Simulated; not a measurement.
# Cl6Ti2, PBE: a self-consistent calculation at fixed positions

Program: an electronic-structure code (development build), plane waves with its own PAW datasets. The cell is a known structure type with other elements put in, at an estimated volume. It was generated, and needn't be a real material.

## Input

Lengths are in Å, energies in eV and positions fractional. Keys for the starting density, mixing and convergence are left out.

```yaml
crystal:
  lattice:
    - [6.210213, 0.0, 0.0]
    - [-3.105106, 5.378206, 0.0]
    - [0.0, 0.0, 5.731646]
  atoms:
    - { symbol: Cl, position: [0.31, 0.0, 0.25] }
    - { symbol: Cl, position: [0.31, 0.31, 0.75] }
    - { symbol: Cl, position: [0.0, 0.31, 0.25] }
    - { symbol: Cl, position: [0.69, 0.0, 0.75] }
    - { symbol: Cl, position: [0.69, 0.69, 0.25] }
    - { symbol: Cl, position: [0.0, 0.69, 0.75] }
    - { symbol: Ti, position: [0.0, 0.0, 0.0], spin: 1, spin_axis: [0.0, 0.0, 1.0] }
    - { symbol: Ti, position: [0.0, 0.0, 0.5], spin: -1, spin_axis: [0.0, 0.0, 1.0] }
kpoints:
  mp_grid: { grid: [4, 4, 3], shift: [0.0, 0.0, 0.5] }
magnetization:
  noncollinear: true
  spin_orbit: false
scf:
  occupations: { method: gaussian, width: 0.0191 }
hamiltonian:
  pseudopotentials: { kind: paw }
  xc: pbe
basis:
  ecutwfc: 420
```

## Result

- Free energy: -11489.1723 eV per cell, -1436.1465 eV per atom (its zero depends on the PAW datasets)
- Energy extrapolated to zero smearing: -11489.1722 eV per cell
- Valence electrons: 66
- k-points at the start of the run: 48 (the crystal's symmetry wasn't imposed)
- Spin: spinor wavefunctions
- Total spin moment of the cell: about (0.0, 0.0, 0.0) μB

Electrons near each atom are the smooth valence density's integral over a sphere (radii in Å: Cl 1.28, Ti 1.40). The spheres may overlap, only waves up to 11 Å⁻¹ are summed, and the values aren't ionic charges. The spin moments are the program's own, under a smooth weight round each atom that overlaps its neighbours', so an atom can show some of a neighbour's spin and they needn't add up to the total.

| Atom | Electrons | Spin moment (x, y, z), μB |
|---|---|---|
| Cl 1 | 6.25 | 0.00, 0.00, 0.00 |
| Cl 2 | 6.25 | 0.00, 0.00, 0.00 |
| Cl 3 | 6.25 | 0.00, 0.00, 0.00 |
| Cl 4 | 6.25 | 0.00, 0.00, 0.00 |
| Cl 5 | 6.25 | 0.00, 0.00, 0.00 |
| Cl 6 | 6.25 | 0.00, 0.00, 0.00 |
| Ti 7 | 11.08 | 0.00, 0.00, 0.36 |
| Ti 8 | 11.08 | 0.00, 0.00, -0.36 |

Long-wave Fourier components of the smooth valence density, as its integral over the cell times exp(-iG·r), in electrons:

| h k l | d, Å | Re | Im |
|---|---|---|---|
| 0 1 0 | 5.378 | 22.7 | 0.00 |
| 1 0 0 | 5.378 | 22.7 | 0.00 |
| 1 -1 0 | 5.378 | 22.7 | 0.00 |
| 1 1 0 | 3.105 | 4.30 | 0.00 |
| 1 -2 0 | 3.105 | 4.25 | 0.00 |
| 2 -1 0 | 3.105 | 4.30 | 0.00 |
| 0 0 2 | 2.866 | -5.94 | 0.00 |
| 1 1 1 | 2.730 | -15.3 | 0.00 |
| 1 1 -1 | 2.730 | 15.3 | 0.00 |
| 1 -2 1 | 2.730 | -15.3 | 0.00 |
| 1 -2 -1 | 2.730 | 15.3 | 0.00 |
| 2 -1 1 | 2.730 | 15.3 | 0.00 |
| 2 -1 -1 | 2.730 | -15.3 | 0.00 |
| 0 2 0 | 2.689 | 10.3 | 0.00 |

This state isn't known to be the ground state.
